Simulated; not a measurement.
# Sm4Ge6Li4, PBE: a self-consistent calculation at fixed positions

Program: an electronic-structure code (development build), plane waves with its own PAW datasets. The cell is disordered. It was generated, and needn't be a real material.

## Input

Lengths are in Å, energies in eV and positions fractional. Keys for the starting density, mixing and convergence are left out.

```yaml
crystal:
  lattice:
    - [6.664048, -0.10629, 0.924457]
    - [-0.134292, 7.436253, -0.937086]
    - [-0.213613, 0.21351, 5.654046]
  atoms:
    - { symbol: Sm, position: [0.919049, 0.513745, 0.879583] }
    - { symbol: Sm, position: [0.153047, 0.921198, 0.595218] }
    - { symbol: Sm, position: [0.765024, 0.885513, 0.200844] }
    - { symbol: Sm, position: [0.040766, 0.261126, 0.298785] }
    - { symbol: Ge, position: [0.274431, 0.912794, 0.065898] }
    - { symbol: Ge, position: [0.53215, 0.555838, 0.13039] }
    - { symbol: Ge, position: [0.478611, 0.153226, 0.355253] }
    - { symbol: Ge, position: [0.735466, 0.82757, 0.697891] }
    - { symbol: Ge, position: [0.84961, 0.134634, 0.844461] }
    - { symbol: Ge, position: [0.506195, 0.066185, 0.79296] }
    - { symbol: Li, position: [0.281905, 0.294679, 0.704319] }
    - { symbol: Li, position: [0.352884, 0.625266, 0.760086] }
    - { symbol: Li, position: [0.769988, 0.553054, 0.427175] }
    - { symbol: Li, position: [0.186024, 0.626338, 0.236194] }
kpoints:
  mp_grid: { grid: [3, 3, 3], shift: [0.0, 0.5, 0.5] }
magnetization:
  spin_polarized: false
scf:
  occupations: { method: fermi_dirac }
  lower_state_search: "off"
hamiltonian:
  pseudopotentials: { kind: paw }
  xc: pbe
basis:
  ecutwfc: 420
```

## Result

- Free energy: -59549.7356 eV per cell, -4253.5525 eV per atom (its zero depends on the PAW datasets)
- Energy extrapolated to zero smearing: -59548.2597 eV per cell
- Valence electrons: 160
- k-points at the start of the run: 14
- Spin: not polarised

Electrons near each atom are the smooth valence density's integral over a sphere (radii in Å: Sm 1.40, Ge 1.40, Li 1.40). The spheres may overlap, only waves up to 11 Å⁻¹ are summed, and the values aren't ionic charges.

| Atom | Electrons |
|---|---|
| Sm 1 | 13.84 |
| Sm 2 | 13.89 |
| Sm 3 | 13.84 |
| Sm 4 | 13.78 |
| Ge 5 | 13.06 |
| Ge 6 | 12.82 |
| Ge 7 | 12.89 |
| Ge 8 | 13.25 |
| Ge 9 | 13.22 |
| Ge 10 | 13.26 |
| Li 11 | 2.95 |
| Li 12 | 2.75 |
| Li 13 | 2.98 |
| Li 14 | 3.03 |

Long-wave Fourier components of the smooth valence density, as its integral over the cell times exp(-iG·r), in electrons:

| h k l | d, Å | Re | Im |
|---|---|---|---|
| 0 1 0 | 7.461 | 33.9 | 2.41 |
| 1 0 0 | 6.689 | 0.19 | 13.0 |
| 0 0 1 | 5.615 | 14.6 | 2.77 |
| 1 -1 0 | 5.089 | -2.16 | -1.71 |
| 1 1 0 | 4.879 | -14.3 | -8.14 |
| 0 1 -1 | 4.675 | -4.16 | -4.15 |
| 1 0 1 | 4.518 | -13.3 | 16.5 |
| 0 1 1 | 4.319 | -14.2 | 17.9 |
| 1 0 -1 | 4.112 | 8.04 | 0.47 |
| 1 -1 1 | 4.038 | -5.69 | -7.62 |
| 0 2 0 | 3.731 | 16.2 | -3.09 |
| 1 1 1 | 3.712 | 0.43 | -14.5 |
| 1 1 -1 | 3.655 | 14.7 | -4.64 |
| 1 -1 -1 | 3.550 | -12.8 | 22.0 |

This state isn't known to be the ground state.
